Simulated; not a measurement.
# ONH3, r2SCAN: a self-consistent calculation at fixed positions

Program: an electronic-structure code (development build), plane waves with its own PAW datasets. The system is an isolated atom, molecule or cluster in a periodic box.

## Input

Lengths are in Å, energies in eV and positions fractional. Keys for the starting density, mixing and convergence are left out.

```yaml
crystal:
  lattice:
    - [9.99728, 0.0, 0.0]
    - [0.0, 10.136923, 0.0]
    - [0.0, 0.0, 10.416775]
  atoms:
    - { symbol: O, position: [0.567042989, 0.407574516, 0.511672614], spin: 0.5 }
    - { symbol: "N", position: [0.536108762, 0.511144569, 0.433162471], spin: 0.5 }
    - { symbol: H, position: [0.507512835, 0.41182695, 0.582524846] }
    - { symbol: H, position: [0.432957011, 0.501372344, 0.417475154] }
    - { symbol: H, position: [0.541730617, 0.592425484, 0.491152174] }
kpoints:
  mp_grid: { grid: [1, 1, 1], shift: [0.0, 0.0, 0.0] }
magnetization:
  spin_polarized: true
scf:
  occupations: { method: fermi_dirac, width: 0.0276 }
hamiltonian:
  pseudopotentials: { kind: paw }
  xc: r2scan
basis:
  ecutwfc: 500
total_charge: 1
```

## Result

- Free energy: -990.7636 eV per cell, -198.1527 eV per atom (its zero depends on the PAW datasets)
- Energy extrapolated to zero smearing: -990.7636 eV per cell
- Valence electrons: 13
- k-points at the start of the run: 1
- Spin: collinear
- Total spin moment of the cell: about 1.0 μB

Electrons near each atom are the smooth valence density's integral over a sphere (radii in Å: O 0.95, N 1.02, H 0.66). The spheres may overlap, only waves up to 11 Å⁻¹ are summed, and the values aren't ionic charges. The spin moments are the program's own, from other spheres that don't overlap.

| Atom | Electrons | Spin moment, μB |
|---|---|---|
| O 1 | 5.97 | 0.06 |
| N 2 | 5.31 | 0.23 |
| H 3 | 1.05 | 0.03 |
| H 4 | 0.87 | 0.01 |
| H 5 | 0.92 | 0.01 |

Long-wave Fourier components of the smooth valence density, as its integral over the cell times exp(-iG·r), in electrons:

| h k l | d, Å | Re | Im |
|---|---|---|---|
| 0 0 1 | 10.417 | -12.0 | -1.54 |
| 0 1 0 | 10.137 | -11.4 | -2.89 |
| 1 0 0 | 9.997 | -11.9 | 3.41 |
| 0 1 1 | 7.265 | 11.0 | 4.36 |
| 0 1 -1 | 7.265 | 9.96 | 1.23 |
| 1 0 1 | 7.213 | 11.0 | -1.79 |
| 1 0 -1 | 7.213 | 10.9 | -4.70 |
| 1 1 0 | 7.118 | 11.6 | -0.34 |
| 1 -1 0 | 7.118 | 9.26 | -5.42 |
| 1 1 1 | 5.877 | -11.3 | -1.06 |
| 1 1 -1 | 5.877 | -10.1 | 1.62 |
| 1 -1 1 | 5.877 | -8.06 | 3.57 |
| 1 -1 -1 | 5.877 | -8.88 | 6.82 |
| 0 0 2 | 5.208 | 9.53 | 2.44 |

This state isn't known to be the ground state.
